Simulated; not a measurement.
# Hg2Rb6, revPBE: a self-consistent calculation at fixed positions

Program: an electronic-structure code (development build), plane waves with its own PAW datasets. The cell is a known structure type with other elements put in, at an estimated volume. It was generated, and needn't be a real material.

## Input

Lengths are in Å, energies in eV and positions fractional. Keys for the starting density, mixing and convergence are left out.

```yaml
crystal:
  lattice:
    - [3.212712, 5.564576, 0.0]
    - [-3.212712, 5.564576, 0.0]
    - [0.0, 0.0, 11.370859]
  atoms:
    - { symbol: Hg, position: [0.3333, 0.3334, 0.25] }
    - { symbol: Hg, position: [0.6666, 0.6667, 0.75] }
    - { symbol: Rb, position: [0.0, 0.0, 0.25] }
    - { symbol: Rb, position: [0.0, 0.0, 0.75] }
    - { symbol: Rb, position: [0.3333, 0.3334, 0.583] }
    - { symbol: Rb, position: [0.6666, 0.6667, 0.083] }
    - { symbol: Rb, position: [0.3333, 0.3334, 0.917] }
    - { symbol: Rb, position: [0.6667, 0.6667, 0.417] }
kpoints:
  mp_grid: { grid: [3, 3, 2], shift: [0.0, 0.0, 0.0] }
magnetization:
  spin_polarized: false
scf:
  occupations: { method: fermi_dirac, width: 0.0233 }
  lower_state_search: "off"
hamiltonian:
  pseudopotentials: { kind: paw }
  xc: revpbe
basis:
  ecutwfc: 420
```

## Result

- Free energy: -47281.0367 eV per cell, -5910.1296 eV per atom (its zero depends on the PAW datasets)
- Energy extrapolated to zero smearing: -47281.0263 eV per cell
- Valence electrons: 94
- k-points at the start of the run: 10
- Spin: not polarised

Electrons near each atom are the smooth valence density's integral over a sphere (radii in Å: Hg 1.40, Rb 1.40). The spheres may overlap, only waves up to 11 Å⁻¹ are summed, and the values aren't ionic charges.

| Atom | Electrons |
|---|---|
| Hg 1 | 18.52 |
| Hg 2 | 18.52 |
| Rb 3 | 7.46 |
| Rb 4 | 7.46 |
| Rb 5 | 7.46 |
| Rb 6 | 7.46 |
| Rb 7 | 7.46 |
| Rb 8 | 7.46 |

Long-wave Fourier components of the smooth valence density, as its integral over the cell times exp(-iG·r), in electrons:

| h k l | d, Å | Re | Im |
|---|---|---|---|
| 0 0 2 | 5.685 | -34.8 | 0.00 |
| 0 1 0 | 5.565 | -17.3 | 0.01 |
| 1 0 0 | 5.565 | -17.3 | -0.01 |
| 1 1 0 | 5.565 | -17.3 | 0.00 |
| 0 1 1 | 4.998 | -17.9 | 0.01 |
| 0 1 -1 | 4.998 | 17.9 | -0.01 |
| 1 0 1 | 4.998 | -17.9 | -0.01 |
| 1 0 -1 | 4.998 | 17.9 | 0.01 |
| 1 1 1 | 4.998 | 17.9 | 0.00 |
| 1 1 -1 | 4.998 | -17.9 | 0.00 |
| 0 1 2 | 3.977 | -1.41 | 0.00 |
| 0 1 -2 | 3.977 | -1.41 | 0.00 |
| 1 0 2 | 3.977 | -1.41 | 0.01 |
| 1 0 -2 | 3.977 | -1.41 | 0.00 |

This state isn't known to be the ground state.
